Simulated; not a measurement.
# Cd3Nb, r2SCAN +U: a self-consistent calculation at fixed positions

Program: an electronic-structure code (development build), plane waves with its own PAW datasets. The cell matches entry 2310296 of the Crystallography Open Database, at 1.012 times its volume per atom.

## Input

Lengths are in Å, energies in eV and positions fractional. Keys for the starting density, mixing and convergence are left out.

```yaml
crystal:
  lattice:
    - [4.231538, 0.0, 0.0]
    - [0.0, 4.231538, 0.0]
    - [0.0, 0.0, 4.231538]
  atoms:
    - { symbol: Cd, position: [0.0, 0.5, 0.5] }
    - { symbol: Cd, position: [0.5, 0.0, 0.5] }
    - { symbol: Cd, position: [0.5, 0.5, 0.0] }
    - { symbol: Nb, position: [0.0, 0.0, 0.0] }
kpoints:
  mp_grid: { grid: [4, 4, 4], shift: [0.0, 0.0, 0.0] }
magnetization:
  spin_polarized: false
scf:
  occupations: { method: cold, width: 0.0526 }
  lower_state_search: "off"
hamiltonian:
  pseudopotentials: { kind: paw }
  xc: r2scan
  hubbard:
    projectors: all-electron-ortho-atomic
    sites: [{ species: Cd, l: d, u_eff: 2.27 }]
basis:
  ecutwfc: 500
```

## Result

- Free energy: -29367.5663 eV per cell, -7341.8916 eV per atom (its zero depends on the PAW datasets)
- Energy extrapolated to zero smearing: -29367.5654 eV per cell
- Valence electrons: 73
- k-points at the start of the run: 10
- Spin: not polarised

Electrons near each atom are the smooth valence density's integral over a sphere (radii in Å: Cd 1.40, Nb 1.40). The spheres may overlap, only waves up to 11 Å⁻¹ are summed, and the values aren't ionic charges.

| Atom | Electrons |
|---|---|
| Cd 1 | 18.96 |
| Cd 2 | 18.96 |
| Cd 3 | 18.96 |
| Nb 4 | 11.15 |

Eigenvalues of the Hubbard occupation matrices (for one spin):

- Cd 1 4d: 0.99 1.00 1.00 1.00 1.00
- Cd 2 4d: 0.99 1.00 1.00 1.00 1.00
- Cd 3 4d: 0.99 1.00 1.00 1.00 1.00

Long-wave Fourier components of the smooth valence density, as its integral over the cell times exp(-iG·r), in electrons:

| h k l | d, Å | Re | Im |
|---|---|---|---|
| 0 0 1 | 4.231 | -6.96 | 0.00 |
| 0 1 0 | 4.231 | -6.96 | 0.00 |
| 1 0 0 | 4.231 | -6.96 | 0.00 |
| 0 1 1 | 2.992 | -6.83 | 0.00 |
| 0 1 -1 | 2.992 | -6.83 | 0.00 |
| 1 0 1 | 2.992 | -6.83 | 0.00 |
| 1 0 -1 | 2.992 | -6.83 | 0.00 |
| 1 1 0 | 2.992 | -6.83 | 0.00 |
| 1 -1 0 | 2.992 | -6.83 | 0.00 |
| 1 1 1 | 2.443 | 39.4 | 0.00 |
| 1 1 -1 | 2.443 | 39.4 | 0.00 |
| 1 -1 1 | 2.443 | 39.4 | 0.00 |
| 1 -1 -1 | 2.443 | 39.4 | 0.00 |
| 0 0 2 | 2.116 | 33.6 | 0.00 |

This state isn't known to be the ground state.
